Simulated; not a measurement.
# SiTe, PBE: a self-consistent calculation at fixed positions

Program: an electronic-structure code (development build), plane waves with its own PAW datasets. The cell is a known structure type with other elements put in, at an estimated volume. It was generated, and needn't be a real material.

## Input

Lengths are in Å, energies in eV and positions fractional. Keys for the starting density, mixing and convergence are left out.

```yaml
crystal:
  lattice:
    - [0.0, 3.059842, 3.059842]
    - [3.059842, 0.0, 3.059842]
    - [3.059842, 3.059842, 0.0]
  atoms:
    - { symbol: Si, position: [0.0, 0.0, 0.0] }
    - { symbol: Te, position: [0.25, 0.25, 0.25] }
kpoints:
  mp_grid: { grid: [5, 5, 5], shift: [0.0, 0.0, 0.0] }
magnetization:
  spin_polarized: false
scf:
  occupations: { method: fermi_dirac }
  lower_state_search: "off"
hamiltonian:
  pseudopotentials: { kind: paw }
  xc: pbe
basis:
  ecutwfc: 420
```

## Result

- Free energy: -7614.4187 eV per cell, -3807.2093 eV per atom (its zero depends on the PAW datasets)
- Energy extrapolated to zero smearing: -7614.3986 eV per cell
- Valence electrons: 20
- k-points at the start of the run: 10
- Spin: not polarised

Electrons near each atom are the smooth valence density's integral over a sphere (radii in Å: Si 1.40, Te 1.40). The spheres may overlap, only waves up to 11 Å⁻¹ are summed, and the values aren't ionic charges.

| Atom | Electrons |
|---|---|
| Si 1 | 3.18 |
| Te 2 | 14.17 |

Long-wave Fourier components of the smooth valence density, as its integral over the cell times exp(-iG·r), in electrons:

| h k l | d, Å | Re | Im |
|---|---|---|---|
| 0 0 1 | 3.533 | 1.52 | -10.6 |
| 0 1 0 | 3.533 | 1.52 | -10.6 |
| 1 0 0 | 3.533 | 1.52 | -10.6 |
| 1 1 1 | 3.533 | 1.52 | 10.6 |
| 0 1 1 | 3.060 | -8.42 | 0.00 |
| 1 0 1 | 3.060 | -8.42 | 0.00 |
| 1 1 0 | 3.060 | -8.42 | 0.00 |
| 0 1 -1 | 2.164 | 6.84 | 0.00 |
| 1 0 -1 | 2.164 | 6.84 | 0.00 |
| 1 1 2 | 2.164 | 6.84 | 0.00 |
| 1 2 1 | 2.164 | 6.84 | 0.00 |
| 1 -1 0 | 2.164 | 6.84 | 0.00 |
| 2 1 1 | 2.164 | 6.84 | 0.00 |
| 1 1 -1 | 1.845 | -0.08 | -5.31 |

This state isn't known to be the ground state.
